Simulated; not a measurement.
# Re2Mg2Ba, PBE: a self-consistent calculation at fixed positions

Program: an electronic-structure code (development build), plane waves with its own PAW datasets. The cell is a known structure type with other elements put in, at an estimated volume. It was generated, and needn't be a real material.

## Input

Lengths are in Å, energies in eV and positions fractional. Keys for the starting density, mixing and convergence are left out.

```yaml
crystal:
  lattice:
    - [2.160507, 3.742105, 0.0]
    - [-2.160507, 3.742105, 0.0]
    - [0.0, 0.0, 7.308382]
  atoms:
    - { symbol: Re, position: [0.3333, 0.3334, 0.2641] }
    - { symbol: Re, position: [0.6667, 0.6666, 0.7359] }
    - { symbol: Mg, position: [0.3333, 0.3334, 0.6274] }
    - { symbol: Mg, position: [0.6667, 0.6666, 0.3726] }
    - { symbol: Ba, position: [0.0, 0.0, 0.0] }
kpoints:
  mp_grid: { grid: [5, 5, 3], shift: [0.0, 0.0, 0.0] }
magnetization:
  spin_polarized: false
scf:
  occupations: { method: fermi_dirac }
  lower_state_search: "off"
hamiltonian:
  pseudopotentials: { kind: paw }
  xc: pbe
basis:
  ecutwfc: 420
```

## Result

- Free energy: -31524.2971 eV per cell, -6304.8594 eV per atom (its zero depends on the PAW datasets)
- Energy extrapolated to zero smearing: -31524.1225 eV per cell
- Valence electrons: 60
- k-points at the start of the run: 24
- Spin: not polarised

Electrons near each atom are the smooth valence density's integral over a sphere (radii in Å: Re 1.40, Mg 1.40, Ba 1.40). The spheres may overlap, only waves up to 11 Å⁻¹ are summed, and the values aren't ionic charges.

| Atom | Electrons |
|---|---|
| Re 1 | 13.53 |
| Re 2 | 13.53 |
| Mg 3 | 9.34 |
| Mg 4 | 9.34 |
| Ba 5 | 7.53 |

Long-wave Fourier components of the smooth valence density, as its integral over the cell times exp(-iG·r), in electrons:

| h k l | d, Å | Re | Im |
|---|---|---|---|
| 0 0 1 | 7.308 | -7.18 | 0.00 |
| 0 1 0 | 3.742 | -13.0 | 0.00 |
| 1 0 0 | 3.742 | -13.0 | 0.00 |
| 1 1 0 | 3.742 | -13.0 | 0.00 |
| 0 0 2 | 3.654 | -15.2 | 0.00 |
| 0 1 1 | 3.331 | 3.60 | 0.00 |
| 0 1 -1 | 3.331 | 16.6 | 0.00 |
| 1 0 1 | 3.331 | 3.59 | 0.00 |
| 1 0 -1 | 3.331 | 16.5 | 0.00 |
| 1 1 1 | 3.331 | 16.5 | 0.00 |
| 1 1 -1 | 3.331 | 3.59 | 0.00 |
| 0 1 2 | 2.614 | 0.28 | 0.00 |
| 0 1 -2 | 2.614 | 19.0 | 0.00 |
| 1 0 2 | 2.614 | 0.27 | 0.00 |

This state isn't known to be the ground state.
